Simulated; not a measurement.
# K2NiO2, ωPBEh: a self-consistent calculation at fixed positions

Program: an electronic-structure code (development build), plane waves with its own PAW datasets. The cell matches entry 1530497 of the Crystallography Open Database, at 1.034 times its volume per atom.

## Input

Lengths are in Å, energies in eV and positions fractional. Keys for the starting density, mixing and convergence are left out.

```yaml
crystal:
  lattice:
    - [0.0, 3.99744, 0.0]
    - [3.99744, 0.0, 0.0]
    - [1.99872, 1.99872, -6.491693]
  atoms:
    - { symbol: K, position: [0.6574, 0.6574, 0.6852], spin: 0.0 }
    - { symbol: K, position: [0.3426, 0.3426, 0.3148], spin: 0.0 }
    - { symbol: Ni, position: [0.0, 0.0, 0.0], spin: 2.0 }
    - { symbol: O, position: [0.8686, 0.8686, 0.2628], spin: 0.0 }
    - { symbol: O, position: [0.1314, 0.1314, 0.7372], spin: 0.0 }
kpoints:
  mp_grid: { grid: [5, 5, 3], shift: [0, 0, 0] }
magnetization:
  spin_polarized: true
scf:
  occupations: { method: fermi_dirac }
hamiltonian:
  pseudopotentials: { kind: paw }
  xc: wpbeh
basis:
  ecutwfc: 420
```

## Result

- Free energy: -10053.6838 eV per cell, -2010.7368 eV per atom (its zero depends on the PAW datasets)
- Energy extrapolated to zero smearing: -10053.6838 eV per cell
- Valence electrons: 48
- k-points at the start of the run: 24
- Spin: collinear
- Total spin moment of the cell: about 2.0 μB

Electrons near each atom are the smooth valence density's integral over a sphere (radii in Å: K 1.40, Ni 1.38, O 0.95). The spheres may overlap, only waves up to 11 Å⁻¹ are summed, and the values aren't ionic charges. The spin moments are the program's own, from other spheres that don't overlap.

| Atom | Electrons | Spin moment, μB |
|---|---|---|
| K 1 | 7.86 | 0.00 |
| K 2 | 7.86 | 0.00 |
| Ni 3 | 18.48 | 1.42 |
| O 4 | 5.66 | 0.25 |
| O 5 | 5.66 | 0.25 |

Long-wave Fourier components of the smooth valence density, as its integral over the cell times exp(-iG·r), in electrons:

| h k l | d, Å | Re | Im |
|---|---|---|---|
| 0 0 1 | 6.492 | 9.69 | 0.00 |
| 0 1 0 | 3.821 | 15.2 | 0.00 |
| 0 1 1 | 3.821 | 15.2 | 0.00 |
| 1 0 0 | 3.821 | 15.2 | 0.00 |
| 1 0 1 | 3.821 | 15.2 | 0.00 |
| 0 0 2 | 3.246 | -3.09 | 0.00 |
| 0 1 2 | 2.937 | 16.0 | 0.00 |
| 0 1 -1 | 2.937 | 16.0 | 0.00 |
| 1 0 2 | 2.937 | 16.0 | 0.00 |
| 1 0 -1 | 2.937 | 16.0 | 0.00 |
| 1 1 1 | 2.827 | 31.3 | 0.00 |
| 1 -1 0 | 2.827 | 31.3 | 0.00 |
| 1 1 0 | 2.592 | 8.23 | 0.00 |
| 1 1 2 | 2.592 | 8.23 | 0.00 |

This state isn't known to be the ground state.
